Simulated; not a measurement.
# SmO6C3H3, a composed functional: a self-consistent calculation at fixed positions

Program: an electronic-structure code (development build), plane waves with its own PAW datasets. The cell is disordered. It was generated, and needn't be a real material.

## Input

Lengths are in Å, energies in eV and positions fractional. Keys for the starting density, mixing and convergence are left out.

```yaml
crystal:
  lattice:
    - [4.656128, 0.968749, -3.027393]
    - [-0.17143, 5.845817, -0.197522]
    - [0.983416, -0.90158, 4.08205]
  atoms:
    - { symbol: Sm, position: [0.760918, 0.870377, 0.87127] }
    - { symbol: O, position: [0.165562, 0.316156, 0.340629] }
    - { symbol: O, position: [0.585582, 0.355344, 0.600078] }
    - { symbol: O, position: [0.944499, 0.387515, 0.916407] }
    - { symbol: O, position: [0.46522, 0.678583, 0.189959] }
    - { symbol: O, position: [0.256436, 0.823025, 0.831836] }
    - { symbol: O, position: [0.044889, 0.638819, 0.426012] }
    - { symbol: C, position: [0.173991, 0.028497, 0.506714] }
    - { symbol: C, position: [0.420757, 0.054981, 0.269172] }
    - { symbol: C, position: [0.675069, 0.381904, 0.110798] }
    - { symbol: H, position: [0.362686, 0.431729, 0.194652] }
    - { symbol: H, position: [0.887848, 0.200872, 0.428489] }
    - { symbol: H, position: [0.347063, 0.299887, 0.864707] }
kpoints:
  mp_grid: { grid: [4, 3, 5], shift: [0.5, 0.0, 0.5] }
magnetization:
  spin_polarized: false
scf:
  occupations: { method: cold, width: 0.0343 }
  lower_state_search: "off"
hamiltonian:
  pseudopotentials: { kind: paw }
  xc: { exchange: b88, correlation: vwn5 }
basis:
  ecutwfc: 420
```

## Result

- Free energy: -12586.4933 eV per cell, -968.1918 eV per atom (its zero depends on the PAW datasets)
- Energy extrapolated to zero smearing: -12586.4953 eV per cell
- Valence electrons: 67
- k-points at the start of the run: 30
- Spin: not polarised

Electrons near each atom are the smooth valence density's integral over a sphere (radii in Å: Sm 1.40, O 0.95, C 1.06, H 0.66). The spheres may overlap, only waves up to 11 Å⁻¹ are summed, and the values aren't ionic charges.

| Atom | Electrons |
|---|---|
| Sm 1 | 13.46 |
| O 2 | 5.37 |
| O 3 | 5.38 |
| O 4 | 5.34 |
| O 5 | 5.41 |
| O 6 | 5.37 |
| O 7 | 5.33 |
| C 8 | 3.20 |
| C 9 | 3.17 |
| C 10 | 3.11 |
| H 11 | 0.45 |
| H 12 | 0.49 |
| H 13 | 0.51 |

Long-wave Fourier components of the smooth valence density, as its integral over the cell times exp(-iG·r), in electrons:

| h k l | d, Å | Re | Im |
|---|---|---|---|
| 0 1 0 | 5.648 | -1.29 | 4.61 |
| 1 0 0 | 5.246 | 0.52 | 1.96 |
| 1 1 0 | 4.018 | -3.55 | -0.09 |
| 0 0 1 | 3.925 | 3.79 | 1.62 |
| 1 0 -1 | 3.805 | 7.84 | 7.18 |
| 1 -1 0 | 3.691 | -0.48 | 1.49 |
| 1 1 -1 | 3.623 | 2.78 | -5.75 |
| 0 1 -1 | 3.587 | 8.44 | 0.09 |
| 0 1 1 | 2.951 | -1.04 | 12.8 |
| 1 -1 -1 | 2.832 | -2.82 | 8.87 |
| 0 2 0 | 2.824 | -6.54 | 15.5 |
| 1 0 1 | 2.738 | -9.45 | 10.4 |
| 2 0 0 | 2.623 | -2.55 | -3.38 |
| 2 0 -1 | 2.618 | -5.07 | 20.2 |

A later search on this cell and these settings reached a state 8.7 meV per atom lower, so the state above isn't the ground state.
